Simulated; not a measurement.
# Cs2Ca6H4, PBE: a self-consistent calculation at fixed positions

Program: an electronic-structure code (development build), plane waves with its own PAW datasets. The cell is a known structure type with other elements put in, at an estimated volume. It was generated, and needn't be a real material.

## Input

Lengths are in Å, energies in eV and positions fractional. Keys for the starting density, mixing and convergence are left out.

```yaml
crystal:
  lattice:
    - [4.604044, 5.908961, 0.0]
    - [4.604044, -5.908961, 0.0]
    - [0.0, 0.0, -5.414505]
  atoms:
    - { symbol: Cs, position: [0.69275, 0.30725, 0.75] }
    - { symbol: Cs, position: [0.30725, 0.69275, 0.25] }
    - { symbol: Ca, position: [0.1099, 0.8901, 0.75] }
    - { symbol: Ca, position: [0.8901, 0.1099, 0.25] }
    - { symbol: Ca, position: [0.591, 0.8142, 0.75] }
    - { symbol: Ca, position: [0.409, 0.1858, 0.25] }
    - { symbol: Ca, position: [0.8142, 0.591, 0.25] }
    - { symbol: Ca, position: [0.1858, 0.409, 0.75] }
    - { symbol: H, position: [0.149, 0.149, 0.0] }
    - { symbol: H, position: [0.851, 0.851, 0.5] }
    - { symbol: H, position: [0.851, 0.851, 0.0] }
    - { symbol: H, position: [0.149, 0.149, 0.5] }
kpoints:
  mp_grid: { grid: [3, 3, 4], shift: [0.5, 0.5, 0.0] }
magnetization:
  spin_polarized: false
scf:
  occupations: { method: fermi_dirac }
  lower_state_search: "off"
hamiltonian:
  pseudopotentials: { kind: paw }
  xc: pbe
basis:
  ecutwfc: 420
```

## Result

- Free energy: -22304.6917 eV per cell, -1858.7243 eV per atom (its zero depends on the PAW datasets)
- Energy extrapolated to zero smearing: -22304.5138 eV per cell
- Valence electrons: 82
- k-points at the start of the run: 12
- Spin: not polarised

Electrons near each atom are the smooth valence density's integral over a sphere (radii in Å: Cs 1.40, Ca 1.40, H 0.66). The spheres may overlap, only waves up to 11 Å⁻¹ are summed, and the values aren't ionic charges.

| Atom | Electrons |
|---|---|
| Cs 1 | 6.75 |
| Cs 2 | 6.75 |
| Ca 3 | 8.46 |
| Ca 4 | 8.46 |
| Ca 5 | 8.45 |
| Ca 6 | 8.45 |
| Ca 7 | 8.45 |
| Ca 8 | 8.45 |
| H 9 | 0.65 |
| H 10 | 0.65 |
| H 11 | 0.65 |
| H 12 | 0.65 |

Long-wave Fourier components of the smooth valence density, as its integral over the cell times exp(-iG·r), in electrons:

| h k l | d, Å | Re | Im |
|---|---|---|---|
| 0 1 0 | 7.263 | 2.82 | 0.00 |
| 1 0 0 | 7.263 | 2.82 | 0.00 |
| 1 -1 0 | 5.909 | 2.56 | 0.00 |
| 1 1 0 | 4.604 | -0.03 | 0.00 |
| 0 1 1 | 4.341 | -5.33 | 0.00 |
| 0 1 -1 | 4.341 | 5.33 | 0.00 |
| 1 0 1 | 4.341 | 5.33 | 0.00 |
| 1 0 -1 | 4.341 | -5.33 | 0.00 |
| 1 -1 1 | 3.992 | -7.35 | 0.00 |
| 1 -1 -1 | 3.992 | 7.35 | 0.00 |
| 0 2 0 | 3.632 | -7.95 | 0.00 |
| 2 0 0 | 3.632 | -7.95 | 0.00 |
| 1 -2 0 | 3.622 | 6.88 | 0.00 |
| 2 -1 0 | 3.622 | 6.88 | 0.00 |

This state isn't known to be the ground state.
